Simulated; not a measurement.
# CoPt2Cr, PBEsol: a self-consistent calculation at fixed positions

Program: an electronic-structure code (development build), plane waves with its own PAW datasets. The cell matches entry 1525473 of the Crystallography Open Database, at 1.048 times its volume per atom.

## Input

Lengths are in Å, energies in eV and positions fractional. Keys for the starting density, mixing and convergence are left out.

```yaml
crystal:
  lattice:
    - [3.879698, 0.0, 0.0]
    - [0.0, 3.879698, 0.0]
    - [0.0, 0.0, 3.805538]
  atoms:
    - { symbol: Co, position: [0.5, 0.5, 0.0] }
    - { symbol: Pt, position: [0.0, 0.5, 0.5] }
    - { symbol: Pt, position: [0.5, 0.0, 0.5] }
    - { symbol: Cr, position: [0.0, 0.0, 0.0] }
kpoints:
  mp_grid: { grid: [5, 5, 5], shift: [0.5, 0.5, 0.5] }
magnetization:
  spin_polarized: false
scf:
  occupations: { method: fermi_dirac, width: 0.0308 }
  lower_state_search: "off"
hamiltonian:
  pseudopotentials: { kind: paw }
  xc: pbesol
basis:
  ecutwfc: 420
```

## Result

- Free energy: -33209.4856 eV per cell, -8302.3714 eV per atom (its zero depends on the PAW datasets)
- Energy extrapolated to zero smearing: -33209.4635 eV per cell
- Valence electrons: 67
- k-points at the start of the run: 18
- Spin: not polarised

Electrons near each atom are the smooth valence density's integral over a sphere (radii in Å: Co 1.39, Pt 1.40, Cr 1.40). The spheres may overlap, only waves up to 11 Å⁻¹ are summed, and the values aren't ionic charges.

| Atom | Electrons |
|---|---|
| Co 1 | 16.68 |
| Pt 2 | 17.07 |
| Pt 3 | 17.07 |
| Cr 4 | 13.35 |

Long-wave Fourier components of the smooth valence density, as its integral over the cell times exp(-iG·r), in electrons:

| h k l | d, Å | Re | Im |
|---|---|---|---|
| 0 1 0 | 3.880 | -3.26 | 0.00 |
| 1 0 0 | 3.880 | -3.26 | 0.00 |
| 0 0 1 | 3.805 | -1.29 | 0.00 |
| 1 1 0 | 2.743 | 0.95 | 0.00 |
| 1 -1 0 | 2.743 | 0.95 | 0.00 |
| 0 1 1 | 2.717 | -3.23 | 0.00 |
| 0 1 -1 | 2.717 | -3.23 | 0.00 |
| 1 0 1 | 2.717 | -3.23 | 0.00 |
| 1 0 -1 | 2.717 | -3.23 | 0.00 |
| 1 1 1 | 2.225 | 32.7 | 0.00 |
| 1 1 -1 | 2.225 | 32.7 | 0.00 |
| 1 -1 1 | 2.225 | 32.7 | 0.00 |
| 1 -1 -1 | 2.225 | 32.7 | 0.00 |
| 0 2 0 | 1.940 | 27.6 | 0.00 |

This state isn't known to be the ground state.
